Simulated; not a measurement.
# I4Cu2Pd, a composed functional: a self-consistent calculation at fixed positions

Program: an electronic-structure code (development build), plane waves with its own PAW datasets. The cell is a known structure type with other elements put in, at an estimated volume. It was generated, and needn't be a real material.

## Input

Lengths are in Å, energies in eV and positions fractional. Keys for the starting density, mixing and convergence are left out.

```yaml
crystal:
  lattice:
    - [0.0, 5.936152, 0.0]
    - [5.936152, 0.0, 0.0]
    - [2.968076, 2.968076, -5.964898]
  atoms:
    - { symbol: I, position: [0.4, 0.4, 0.74] }
    - { symbol: I, position: [0.6, 0.14, 0.26] }
    - { symbol: I, position: [0.86, 0.86, 0.74] }
    - { symbol: I, position: [0.14, 0.6, 0.26] }
    - { symbol: Cu, position: [0.75, 0.25, 0.5] }
    - { symbol: Cu, position: [0.25, 0.75, 0.5] }
    - { symbol: Pd, position: [0.0, 0.0, 0.0] }
kpoints:
  mp_grid: { grid: [4, 4, 3], shift: [0.0, 0.0, 0.0] }
magnetization:
  spin_polarized: false
scf:
  occupations: { method: fermi_dirac }
  lower_state_search: "off"
hamiltonian:
  pseudopotentials: { kind: paw }
  xc: { exchange: { rpw86: 0.34, pbe: 0.66 }, correlation: pbe }
total_charge: 1
basis:
  ecutwfc: 420
```

## Result

- Free energy: -50389.3589 eV per cell, -7198.4798 eV per atom (its zero depends on the PAW datasets)
- Energy extrapolated to zero smearing: -50389.2335 eV per cell
- Valence electrons: 123
- k-points at the start of the run: 17
- Spin: not polarised

Electrons near each atom are the smooth valence density's integral over a sphere (radii in Å: I 1.40, Cu 1.40, Pd 1.40). The spheres may overlap, only waves up to 11 Å⁻¹ are summed, and the values aren't ionic charges.

| Atom | Electrons |
|---|---|
| I 1 | 15.05 |
| I 2 | 15.05 |
| I 3 | 15.05 |
| I 4 | 15.05 |
| Cu 5 | 18.54 |
| Cu 6 | 18.54 |
| Pd 7 | 17.09 |

Long-wave Fourier components of the smooth valence density, as its integral over the cell times exp(-iG·r), in electrons:

| h k l | d, Å | Re | Im |
|---|---|---|---|
| 0 0 1 | 5.965 | -22.8 | 0.00 |
| 0 1 0 | 5.315 | 10.6 | 0.00 |
| 0 1 1 | 5.315 | 10.6 | 0.00 |
| 1 0 0 | 5.315 | 10.6 | 0.00 |
| 1 0 1 | 5.315 | 10.6 | 0.00 |
| 1 1 1 | 4.197 | -17.7 | 0.00 |
| 1 -1 0 | 4.197 | -17.7 | 0.00 |
| 1 1 0 | 3.433 | 43.4 | 43.9 |
| 1 1 2 | 3.433 | 43.4 | -43.9 |
| 1 -1 1 | 3.433 | 43.4 | 43.9 |
| 1 -1 -1 | 3.433 | 43.4 | -43.9 |
| 0 1 2 | 3.304 | 16.6 | 0.00 |
| 0 1 -1 | 3.304 | 16.6 | 0.00 |
| 1 0 2 | 3.304 | 16.6 | 0.00 |

This state isn't known to be the ground state.
